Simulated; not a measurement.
# Ni4Sn5La2, r2SCAN: a self-consistent calculation at fixed positions

Program: an electronic-structure code (development build), plane waves with its own PAW datasets. The cell is a known structure type with other elements put in, then strained and with its atoms displaced. It was generated, and needn't be a real material.

## Input

Lengths are in Å, energies in eV and positions fractional. Keys for the starting density, mixing and convergence are left out.

```yaml
crystal:
  lattice:
    - [-0.016005, 4.440556, -0.007526]
    - [4.425842, -0.016005, 0.018914]
    - [2.151407, 2.233569, -12.52267]
  atoms:
    - { symbol: Ni, position: [0.456246, 0.440777, 0.112267] }
    - { symbol: Sn, position: [0.153162, 0.145563, 0.700197] }
    - { symbol: Ni, position: [0.54629, 0.558461, 0.924224] }
    - { symbol: La, position: [0.677477, 0.689576, 0.634829] }
    - { symbol: La, position: [8.1e-05, 0.991414, 0.994565] }
    - { symbol: Sn, position: [0.295758, 0.799179, 0.423146] }
    - { symbol: Sn, position: [0.787694, 0.291742, 0.42341] }
    - { symbol: Sn, position: [0.393652, 0.907785, 0.192716] }
    - { symbol: Sn, position: [0.875533, 0.395286, 0.199954] }
    - { symbol: Ni, position: [0.102332, 0.600316, 0.806262] }
    - { symbol: Ni, position: [0.595747, 0.097184, 0.800833] }
kpoints:
  mp_grid: { grid: [4, 4, 2], shift: [0.5, 0.0, 0.5] }
magnetization:
  spin_polarized: false
scf:
  occupations: { method: fermi_dirac }
  lower_state_search: "off"
hamiltonian:
  pseudopotentials: { kind: paw }
  xc: r2scan
basis:
  ecutwfc: 500
```

## Result

- Free energy: -66105.8437 eV per cell, -6009.6222 eV per atom (its zero depends on the PAW datasets)
- Energy extrapolated to zero smearing: -66105.6930 eV per cell
- Valence electrons: 164
- k-points at the start of the run: 16
- Spin: not polarised

Electrons near each atom are the smooth valence density's integral over a sphere (radii in Å: Ni 1.38, Sn 1.40, La 1.40). The spheres may overlap, only waves up to 11 Å⁻¹ are summed, and the values aren't ionic charges.

| Atom | Electrons |
|---|---|
| Ni 1 | 18.03 |
| Sn 2 | 12.52 |
| Ni 3 | 17.43 |
| La 4 | 8.26 |
| La 5 | 8.17 |
| Sn 6 | 12.22 |
| Sn 7 | 12.24 |
| Sn 8 | 12.44 |
| Sn 9 | 12.43 |
| Ni 10 | 17.55 |
| Ni 11 | 17.57 |

Long-wave Fourier components of the smooth valence density, as its integral over the cell times exp(-iG·r), in electrons:

| h k l | d, Å | Re | Im |
|---|---|---|---|
| 0 0 1 | 12.528 | 25.2 | 13.0 |
| 0 0 2 | 6.264 | -21.4 | 7.92 |
| 1 0 1 | 4.375 | -17.8 | 6.09 |
| 1 0 0 | 4.370 | -22.2 | -2.12 |
| 0 1 0 | 4.365 | -17.6 | -2.63 |
| 0 1 1 | 4.352 | -22.1 | 7.28 |
| 0 0 3 | 4.176 | -32.3 | -25.9 |
| 1 0 2 | 3.926 | -15.1 | 10.2 |
| 0 1 -1 | 3.924 | -14.8 | -6.48 |
| 1 0 -1 | 3.915 | -18.8 | -7.60 |
| 0 1 2 | 3.897 | -19.5 | 9.55 |
| 0 1 -2 | 3.331 | 0.00 | 8.18 |
| 1 0 3 | 3.329 | -1.51 | -2.63 |
| 1 0 -2 | 3.318 | -2.08 | 3.55 |

This state isn't known to be the ground state.
